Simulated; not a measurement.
# CuZr2Sb3, PBE: a self-consistent calculation at fixed positions

Program: an electronic-structure code (development build), plane waves with its own PAW datasets. The cell is a slab in vacuum. It was generated, and needn't be a real material.

## Input

Lengths are in Å, energies in eV and positions fractional. Keys for the starting density, mixing and convergence are left out.

```yaml
crystal:
  lattice:
    - [8.704635, 0.0, 0.0]
    - [0.000632, 5.849532, 0.0]
    - [0.0, 0.0, 14.563661]
  atoms:
    - { symbol: Cu, position: [0.993951, 0.890555, 0.044534] }
    - { symbol: Zr, position: [0.738705, 0.642133, 0.154187] }
    - { symbol: Zr, position: [0.266254, 0.136041, 0.13193] }
    - { symbol: Sb, position: [0.997802, 0.372022, 0.042737] }
    - { symbol: Sb, position: [0.399714, 0.639378, 0.151794] }
    - { symbol: Sb, position: [0.598688, 0.169457, 0.140699] }
kpoints:
  mp_grid: { grid: [2, 3, 1], shift: [0.5, 0.5, 0.0] }
magnetization:
  spin_polarized: false
scf:
  occupations: { method: fermi_dirac }
  lower_state_search: "off"
hamiltonian:
  pseudopotentials: { kind: paw }
  xc: pbe
basis:
  ecutwfc: 420
```

## Result

- Free energy: -34440.8469 eV per cell, -5740.1411 eV per atom (its zero depends on the PAW datasets)
- Energy extrapolated to zero smearing: -34440.7082 eV per cell
- Valence electrons: 88
- k-points at the start of the run: 3
- Spin: not polarised

Electrons near each atom are the smooth valence density's integral over a sphere (radii in Å: Cu 1.40, Zr 1.40, Sb 1.40). The spheres may overlap, only waves up to 11 Å⁻¹ are summed, and the values aren't ionic charges.

| Atom | Electrons |
|---|---|
| Cu 1 | 18.11 |
| Zr 2 | 9.76 |
| Zr 3 | 9.78 |
| Sb 4 | 12.98 |
| Sb 5 | 13.03 |
| Sb 6 | 13.04 |

Long-wave Fourier components of the smooth valence density, as its integral over the cell times exp(-iG·r), in electrons:

| h k l | d, Å | Re | Im |
|---|---|---|---|
| 0 0 1 | 14.564 | 64.2 | -50.2 |
| 1 0 0 | 8.705 | 7.66 | 0.77 |
| 1 0 1 | 7.472 | 16.7 | 10.5 |
| 1 0 -1 | 7.472 | 15.3 | -10.3 |
| 0 0 2 | 7.282 | 15.3 | -62.5 |
| 0 1 0 | 5.849 | 2.87 | 0.70 |
| 1 0 2 | 5.585 | 31.4 | 4.74 |
| 1 0 -2 | 5.585 | 31.3 | -6.24 |
| 0 1 1 | 5.428 | 5.22 | 0.65 |
| 0 1 -1 | 5.428 | 3.71 | -0.88 |
| 1 1 0 | 4.855 | 4.26 | 0.72 |
| 1 -1 0 | 4.855 | 7.85 | -5.97 |
| 0 0 3 | 4.855 | -18.2 | -37.8 |
| 1 1 1 | 4.606 | 2.92 | -0.03 |

This state isn't known to be the ground state.
